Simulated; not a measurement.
# Ba2MoCl6, PBE +U: a self-consistent calculation at fixed positions

Program: an electronic-structure code (development build), plane waves with its own PAW datasets. The cell is a known structure type with other elements put in, at an estimated volume. It was generated, and needn't be a real material.

## Input

Lengths are in Å, energies in eV and positions fractional. Keys for the starting density, mixing and convergence are left out.

```yaml
crystal:
  lattice:
    - [0.0, 4.934037, 4.934037]
    - [4.934037, 0.0, 4.934037]
    - [4.934037, 4.934037, 0.0]
  atoms:
    - { symbol: Ba, position: [0.25, 0.25, 0.25] }
    - { symbol: Ba, position: [0.75, 0.75, 0.75] }
    - { symbol: Mo, position: [0.0, 0.0, 0.0], spin: 2.0 }
    - { symbol: Cl, position: [0.2306, 0.7694, 0.2306] }
    - { symbol: Cl, position: [0.2306, 0.7694, 0.7694] }
    - { symbol: Cl, position: [0.7694, 0.2306, 0.7694] }
    - { symbol: Cl, position: [0.7694, 0.2306, 0.2306] }
    - { symbol: Cl, position: [0.2306, 0.2306, 0.7694] }
    - { symbol: Cl, position: [0.7694, 0.7694, 0.2306] }
kpoints:
  mp_grid: { grid: [3, 3, 3], shift: [0.0, 0.0, 0.0] }
magnetization:
  spin_polarized: true
scf:
  occupations: { method: cold, width: 0.0469 }
hamiltonian:
  pseudopotentials: { kind: paw }
  xc: pbe
  hubbard:
    sites: [{ species: Mo, l: d, u_eff: 3.69 }]
    projectors: all-electron-ortho-atomic
basis:
  ecutwfc: 420
```

## Result

- Free energy: -23343.5557 eV per cell, -2593.7284 eV per atom (its zero depends on the PAW datasets)
- Energy extrapolated to zero smearing: -23343.5557 eV per cell
- Valence electrons: 76
- k-points at the start of the run: 14 (the crystal's symmetry wasn't imposed)
- Spin: collinear
- Total spin moment of the cell: about 2.0 μB

Electrons near each atom are the smooth valence density's integral over a sphere (radii in Å: Ba 1.40, Mo 1.40, Cl 1.28). The spheres may overlap, only waves up to 11 Å⁻¹ are summed, and the values aren't ionic charges. The spin moments are the program's own, from other spheres that don't overlap.

| Atom | Electrons | Spin moment, μB |
|---|---|---|
| Ba 1 | 7.26 | 0.01 |
| Ba 2 | 7.26 | 0.01 |
| Mo 3 | 13.40 | 1.15 |
| Cl 4 | 6.36 | 0.01 |
| Cl 5 | 6.36 | 0.01 |
| Cl 6 | 6.36 | 0.01 |
| Cl 7 | 6.36 | 0.01 |
| Cl 8 | 6.36 | 0.01 |
| Cl 9 | 6.36 | 0.01 |

Eigenvalues of the Hubbard occupation matrices (spin up; spin down):

- Mo 3 4d: 0.33 0.33 0.94 0.95 0.95; 0.12 0.12 0.30 0.30 0.91

Long-wave Fourier components of the smooth valence density, as its integral over the cell times exp(-iG·r), in electrons:

| h k l | d, Å | Re | Im |
|---|---|---|---|
| 0 0 1 | 5.697 | 15.8 | 0.00 |
| 0 1 0 | 5.697 | 15.8 | 0.00 |
| 1 0 0 | 5.697 | 15.8 | 0.00 |
| 1 1 1 | 5.697 | 15.8 | 0.00 |
| 0 1 1 | 4.934 | 9.98 | 0.00 |
| 1 0 1 | 4.934 | 9.98 | 0.00 |
| 1 1 0 | 4.934 | 9.98 | 0.00 |
| 0 1 -1 | 3.489 | 9.44 | 0.00 |
| 1 0 -1 | 3.489 | 9.44 | 0.00 |
| 1 1 2 | 3.489 | 9.44 | 0.00 |
| 1 -1 0 | 3.489 | 9.59 | 0.00 |
| 1 2 1 | 3.489 | 9.59 | 0.00 |
| 2 1 1 | 3.489 | 9.59 | 0.00 |
| 0 1 2 | 2.975 | 6.87 | 0.00 |

This state isn't known to be the ground state.
